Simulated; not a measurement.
# Tl2Hg2N6O12, PBE: a self-consistent calculation at fixed positions

Program: an electronic-structure code (development build), plane waves with its own PAW datasets. The cell is disordered. It was generated, and needn't be a real material.

## Input

Lengths are in Å, energies in eV and positions fractional. Keys for the starting density, mixing and convergence are left out.

```yaml
crystal:
  lattice:
    - [7.953633, 0.478848, -0.383456]
    - [0.935401, 6.832274, 0.160047]
    - [1.112556, -0.219824, 6.570049]
  atoms:
    - { symbol: Tl, position: [0.77263, 0.568199, 0.324556] }
    - { symbol: Tl, position: [0.839362, 0.983222, 0.030733] }
    - { symbol: Hg, position: [0.207776, 0.02515, 0.73689] }
    - { symbol: Hg, position: [0.856002, 0.081157, 0.520627] }
    - { symbol: "N", position: [0.070925, 0.705231, 0.457458] }
    - { symbol: "N", position: [0.605963, 0.78735, 0.851502] }
    - { symbol: "N", position: [0.600684, 0.295794, 0.817871] }
    - { symbol: "N", position: [0.447331, 0.436819, 0.436004] }
    - { symbol: "N", position: [0.409979, 0.734287, 0.266119] }
    - { symbol: "N", position: [0.113444, 0.673445, 0.860278] }
    - { symbol: O, position: [0.103454, 0.312426, 0.42157] }
    - { symbol: O, position: [0.467277, 0.719554, 0.593594] }
    - { symbol: O, position: [0.037396, 0.277734, 0.10649] }
    - { symbol: O, position: [0.263617, 0.400311, 0.711062] }
    - { symbol: O, position: [0.875396, 0.639068, 0.714418] }
    - { symbol: O, position: [0.336424, 0.248918, 0.002639] }
    - { symbol: O, position: [0.912751, 0.327386, 0.820047] }
    - { symbol: O, position: [0.50488, 0.025665, 0.255135] }
    - { symbol: O, position: [0.244522, 0.5047, 0.217474] }
    - { symbol: O, position: [0.505821, 0.131476, 0.571034] }
    - { symbol: O, position: [0.431597, 0.575355, 0.963303] }
    - { symbol: O, position: [0.186099, 0.998229, 0.310074] }
kpoints:
  mp_grid: { grid: [3, 3, 3], shift: [0.5, 0.5, 0.0] }
magnetization:
  spin_polarized: false
scf:
  occupations: { method: fermi_dirac }
  lower_state_search: "off"
hamiltonian:
  pseudopotentials: { kind: paw }
  xc: pbe
total_charge: 1
basis:
  ecutwfc: 420
```

## Result

- Free energy: -59549.3102 eV per cell, -2706.7868 eV per atom (its zero depends on the PAW datasets)
- Energy extrapolated to zero smearing: -59548.9199 eV per cell
- Valence electrons: 167
- k-points at the start of the run: 14
- Spin: not polarised

Electrons near each atom are the smooth valence density's integral over a sphere (radii in Å: Tl 1.40, Hg 1.40, N 1.02, O 0.95). The spheres may overlap, only waves up to 11 Å⁻¹ are summed, and the values aren't ionic charges.

| Atom | Electrons |
|---|---|
| Tl 1 | 11.02 |
| Tl 2 | 11.03 |
| Hg 3 | 18.15 |
| Hg 4 | 18.24 |
| N 5 | 4.00 |
| N 6 | 3.98 |
| N 7 | 3.98 |
| N 8 | 3.95 |
| N 9 | 3.96 |
| N 10 | 3.99 |
| O 11 | 5.11 |
| O 12 | 5.14 |
| O 13 | 5.12 |
| O 14 | 5.07 |
| O 15 | 5.12 |
| O 16 | 5.05 |
| O 17 | 5.14 |
| O 18 | 5.10 |
| O 19 | 5.05 |
| O 20 | 5.13 |
| O 21 | 5.07 |
| O 22 | 5.10 |

Long-wave Fourier components of the smooth valence density, as its integral over the cell times exp(-iG·r), in electrons:

| h k l | d, Å | Re | Im |
|---|---|---|---|
| 1 0 0 | 7.773 | 11.7 | -8.13 |
| 0 1 0 | 6.767 | 15.4 | -11.6 |
| 0 0 1 | 6.621 | -15.3 | 12.1 |
| 1 1 0 | 5.676 | 5.47 | -6.95 |
| 1 0 1 | 5.359 | 3.14 | -2.21 |
| 1 0 -1 | 4.773 | -11.0 | -8.51 |
| 0 1 -1 | 4.757 | -11.3 | -9.05 |
| 0 1 1 | 4.709 | -2.08 | 12.7 |
| 1 -1 0 | 4.676 | 15.1 | 12.4 |
| 1 1 1 | 4.483 | -2.66 | 8.82 |
| 1 1 -1 | 4.155 | -9.62 | -1.01 |
| 1 -1 1 | 3.966 | 16.2 | 5.94 |
| 2 0 0 | 3.886 | -8.47 | 17.3 |
| 2 1 0 | 3.693 | -5.76 | 1.38 |

This state isn't known to be the ground state.
